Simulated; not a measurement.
# Te4Au2Cl2, r2SCAN +U: a self-consistent calculation at fixed positions

Program: an electronic-structure code (development build), plane waves with its own PAW datasets. The cell is strained, with displaced atoms. It was generated, and needn't be a real material.

## Input

Lengths are in Å, energies in eV and positions fractional. Keys for the starting density, mixing and convergence are left out.

```yaml
crystal:
  lattice:
    - [3.904085, 0.018449, -0.013875]
    - [1.924812, -5.983665, -0.048076]
    - [0.03028, -0.060826, -8.747476]
  atoms:
    - { symbol: Te, position: [0.604556, 0.783545, 0.952013] }
    - { symbol: Te, position: [0.374247, 0.201036, 0.449904] }
    - { symbol: Te, position: [0.430884, 0.219032, 0.054411] }
    - { symbol: Te, position: [0.607341, 0.77399, 0.552759] }
    - { symbol: Au, position: [0.087734, 0.832601, 0.745774] }
    - { symbol: Au, position: [0.950807, 0.166426, 0.234829] }
    - { symbol: Cl, position: [0.821163, 0.338249, 0.732645] }
    - { symbol: Cl, position: [0.168265, 0.659804, 0.263369] }
kpoints:
  mp_grid: { grid: [5, 3, 2], shift: [0.5, 0.0, 0.0] }
magnetization:
  spin_polarized: false
scf:
  occupations: { method: gaussian, width: 0.0631 }
  lower_state_search: "off"
hamiltonian:
  pseudopotentials: { kind: paw }
  xc: r2scan
  hubbard:
    projectors: all-electron-ortho-atomic
    sites: [{ species: Te, l: p, u_eff: 5.72 }]
total_charge: -2
basis:
  ecutwfc: 500
```

## Result

- Free energy: -56440.6033 eV per cell, -7055.0754 eV per atom (its zero depends on the PAW datasets)
- Energy extrapolated to zero smearing: -56440.6003 eV per cell
- Valence electrons: 118
- k-points at the start of the run: 16
- Spin: not polarised

Electrons near each atom are the smooth valence density's integral over a sphere (radii in Å: Te 1.40, Au 1.40, Cl 1.28). The spheres may overlap, only waves up to 11 Å⁻¹ are summed, and the values aren't ionic charges.

| Atom | Electrons |
|---|---|
| Te 1 | 14.32 |
| Te 2 | 14.35 |
| Te 3 | 14.42 |
| Te 4 | 14.36 |
| Au 5 | 18.06 |
| Au 6 | 18.13 |
| Cl 7 | 6.26 |
| Cl 8 | 6.25 |

Eigenvalues of the Hubbard occupation matrices (for one spin):

- Te 1 5p: 0.54 0.84 0.86
- Te 2 5p: 0.55 0.81 0.86
- Te 3 5p: 0.55 0.79 0.87
- Te 4 5p: 0.53 0.79 0.85

Long-wave Fourier components of the smooth valence density, as its integral over the cell times exp(-iG·r), in electrons:

| h k l | d, Å | Re | Im |
|---|---|---|---|
| 0 0 1 | 8.747 | -0.03 | -0.28 |
| 0 1 0 | 5.992 | 21.9 | 0.45 |
| 0 1 1 | 4.976 | -33.1 | -2.33 |
| 0 1 -1 | 4.912 | 34.0 | -1.14 |
| 0 0 2 | 4.373 | -0.88 | -4.94 |
| 1 0 0 | 3.722 | -6.29 | -1.76 |
| 1 1 0 | 3.702 | -6.16 | -3.09 |
| 0 1 2 | 3.556 | -4.36 | -0.32 |
| 0 1 -2 | 3.510 | 1.62 | 0.94 |
| 1 0 1 | 3.428 | -5.85 | 2.12 |
| 1 1 1 | 3.423 | 3.60 | 4.90 |
| 1 0 -1 | 3.422 | 2.70 | 4.44 |
| 1 1 -1 | 3.396 | 2.16 | 0.56 |
| 0 2 0 | 2.996 | -49.0 | -2.46 |

This state isn't known to be the ground state.
